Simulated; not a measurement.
# Bi2Cl2O2, PBE: a self-consistent calculation at fixed positions

Program: an electronic-structure code (development build), plane waves with its own PAW datasets. The cell is strained, with displaced atoms. It was generated, and needn't be a real material.

## Input

Lengths are in Å, energies in eV and positions fractional. Keys for the starting density, mixing and convergence are left out.

```yaml
crystal:
  lattice:
    - [3.713177, -0.04342, -0.071424]
    - [-0.04342, 3.844894, 0.032878]
    - [-0.135089, 0.062184, 7.359652]
  atoms:
    - { symbol: Bi, position: [0.264392, 0.222373, 0.332958] }
    - { symbol: Bi, position: [0.750948, 0.772221, 0.681823] }
    - { symbol: Cl, position: [0.765381, 0.774891, 0.154011] }
    - { symbol: Cl, position: [0.22829, 0.256332, 0.837658] }
    - { symbol: O, position: [0.714915, 0.260701, 0.479283] }
    - { symbol: O, position: [0.308864, 0.739431, 0.527857] }
kpoints:
  mp_grid: { grid: [5, 5, 3], shift: [0.0, 0.5, 0.0] }
magnetization:
  spin_polarized: false
scf:
  occupations: { method: fermi_dirac }
  lower_state_search: "off"
hamiltonian:
  pseudopotentials: { kind: paw }
  xc: pbe
basis:
  ecutwfc: 420
```

## Result

- Free energy: -28087.4816 eV per cell, -4681.2469 eV per atom (its zero depends on the PAW datasets)
- Energy extrapolated to zero smearing: -28087.4816 eV per cell
- Valence electrons: 56
- k-points at the start of the run: 38
- Spin: not polarised

Electrons near each atom are the smooth valence density's integral over a sphere (radii in Å: Bi 1.40, Cl 1.28, O 0.95). The spheres may overlap, only waves up to 11 Å⁻¹ are summed, and the values aren't ionic charges.

| Atom | Electrons |
|---|---|
| Bi 1 | 12.86 |
| Bi 2 | 12.84 |
| Cl 3 | 6.25 |
| Cl 4 | 6.27 |
| O 5 | 5.78 |
| O 6 | 5.77 |

Long-wave Fourier components of the smooth valence density, as its integral over the cell times exp(-iG·r), in electrons:

| h k l | d, Å | Re | Im |
|---|---|---|---|
| 0 0 1 | 7.355 | -16.4 | 0.97 |
| 0 1 0 | 3.844 | 2.88 | -0.01 |
| 1 0 0 | 3.711 | -2.57 | 0.28 |
| 0 0 2 | 3.678 | -5.04 | 0.38 |
| 0 1 1 | 3.430 | -10.5 | 0.01 |
| 0 1 -1 | 3.384 | 9.72 | 1.77 |
| 1 0 -1 | 3.364 | 10.9 | -0.06 |
| 1 0 1 | 3.264 | -3.56 | 1.33 |
| 1 -1 0 | 2.700 | 11.8 | 0.41 |
| 0 1 2 | 2.679 | 16.9 | -1.08 |
| 1 0 -2 | 2.662 | -16.3 | -0.30 |
| 1 1 0 | 2.640 | -11.1 | 0.26 |
| 0 1 -2 | 2.636 | -20.3 | -0.64 |
| 1 -1 -1 | 2.567 | 7.47 | -0.05 |

This state isn't known to be the ground state.
